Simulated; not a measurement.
# Te8I8Bi8Br, a composed functional: a self-consistent calculation at fixed positions

Program: an electronic-structure code (development build), plane waves with its own PAW datasets. The cell is a crystal's, with a point defect. It was generated, and needn't be a real material.

## Input

Lengths are in Å, energies in eV and positions fractional. Keys for the starting density, mixing and convergence are left out.

```yaml
crystal:
  lattice:
    - [8.265454, -0.012692, 0.097215]
    - [-4.143718, 7.310335, 0.05802]
    - [0.152891, 0.193637, 13.645446]
  atoms:
    - { symbol: Te, position: [0.334911, 0.219121, 0.204051] }
    - { symbol: Te, position: [0.339935, 0.666677, 0.199667] }
    - { symbol: Te, position: [0.813498, 0.18876, 0.220514] }
    - { symbol: Te, position: [0.868169, 0.131608, 0.726732] }
    - { symbol: Te, position: [0.833009, 0.637651, 0.195102] }
    - { symbol: Te, position: [0.83215, 0.678414, 0.686779] }
    - { symbol: Te, position: [0.339995, 0.199182, 0.699415] }
    - { symbol: Te, position: [0.342957, 0.715092, 0.700042] }
    - { symbol: I, position: [0.65414, 0.307937, 0.373061] }
    - { symbol: I, position: [0.665896, 0.836484, 0.352411] }
    - { symbol: I, position: [0.151654, 0.359316, 0.386889] }
    - { symbol: I, position: [0.185529, 0.299799, 0.857765] }
    - { symbol: I, position: [0.176305, 0.851681, 0.371496] }
    - { symbol: I, position: [0.169368, 0.821489, 0.836835] }
    - { symbol: I, position: [0.692722, 0.340025, 0.855433] }
    - { symbol: I, position: [0.641953, 0.835706, 0.8613] }
    - { symbol: Bi, position: [0.000323, 0.005585, 0.991616] }
    - { symbol: Bi, position: [0.007862, 0.498727, 0.998591] }
    - { symbol: Bi, position: [0.501583, 0.021915, 0.983507] }
    - { symbol: Bi, position: [0.472215, 0.064042, 0.485231] }
    - { symbol: Bi, position: [0.524402, 0.514989, 0.994748] }
    - { symbol: Bi, position: [0.482428, 0.492991, 0.498772] }
    - { symbol: Bi, position: [0.991177, 0.010304, 0.496365] }
    - { symbol: Bi, position: [0.033138, 0.49469, 0.487372] }
    - { symbol: Br, position: [0.160682, 0.353501, 0.648724] }
kpoints:
  mp_grid: { grid: [3, 3, 2], shift: [0.5, 0.5, 0.0] }
magnetization:
  spin_polarized: false
scf:
  occupations: { method: gaussian, width: 0.0776 }
  lower_state_search: "off"
hamiltonian:
  pseudopotentials: { kind: paw }
  xc:
    exchange: { pbe: { weight: 1.0, kappa: 1.135, mu: 0.1354 } }
    correlation: pbe
basis:
  ecutwfc: 420
```

## Result

- Free energy: -215454.1664 eV per cell, -8618.1667 eV per atom (its zero depends on the PAW datasets)
- Energy extrapolated to zero smearing: -215454.1423 eV per cell
- Valence electrons: 391
- k-points at the start of the run: 10
- Spin: not polarised

Electrons near each atom are the smooth valence density's integral over a sphere (radii in Å: Te 1.40, I 1.40, Bi 1.40, Br 1.40). The spheres may overlap, only waves up to 11 Å⁻¹ are summed, and the values aren't ionic charges.

| Atom | Electrons |
|---|---|
| Te 1 | 13.91 |
| Te 2 | 13.92 |
| Te 3 | 13.97 |
| Te 4 | 14.20 |
| Te 5 | 13.91 |
| Te 6 | 13.96 |
| Te 7 | 14.13 |
| Te 8 | 14.07 |
| I 9 | 15.33 |
| I 10 | 15.00 |
| I 11 | 15.43 |
| I 12 | 15.15 |
| I 13 | 15.09 |
| I 14 | 15.04 |
| I 15 | 15.06 |
| I 16 | 15.10 |
| Bi 17 | 12.70 |
| Bi 18 | 12.64 |
| Bi 19 | 12.70 |
| Bi 20 | 13.08 |
| Bi 21 | 12.67 |
| Bi 22 | 12.77 |
| Bi 23 | 12.72 |
| Bi 24 | 13.17 |
| Br 25 | 6.44 |

Long-wave Fourier components of the smooth valence density, as its integral over the cell times exp(-iG·r), in electrons:

| h k l | d, Å | Re | Im |
|---|---|---|---|
| 0 0 1 | 13.638 | -10.1 | 9.79 |
| 0 1 0 | 7.302 | -4.78 | -15.3 |
| 1 -1 0 | 7.203 | 3.96 | 5.78 |
| 1 0 0 | 7.181 | -0.01 | -10.6 |
| 0 0 2 | 6.819 | -12.7 | 59.9 |
| 0 1 1 | 6.516 | -1.33 | 16.8 |
| 1 0 1 | 6.446 | 4.57 | 18.9 |
| 1 -1 1 | 6.385 | -5.42 | 9.48 |
| 0 1 -1 | 6.361 | 2.42 | -2.72 |
| 1 -1 -1 | 6.354 | 2.09 | -11.6 |
| 1 0 -1 | 6.266 | -13.2 | 7.02 |
| 0 1 2 | 5.057 | 1.67 | 7.94 |
| 1 0 2 | 5.032 | -4.87 | -8.66 |
| 1 -1 2 | 4.967 | -1.15 | -21.1 |

This state isn't known to be the ground state.
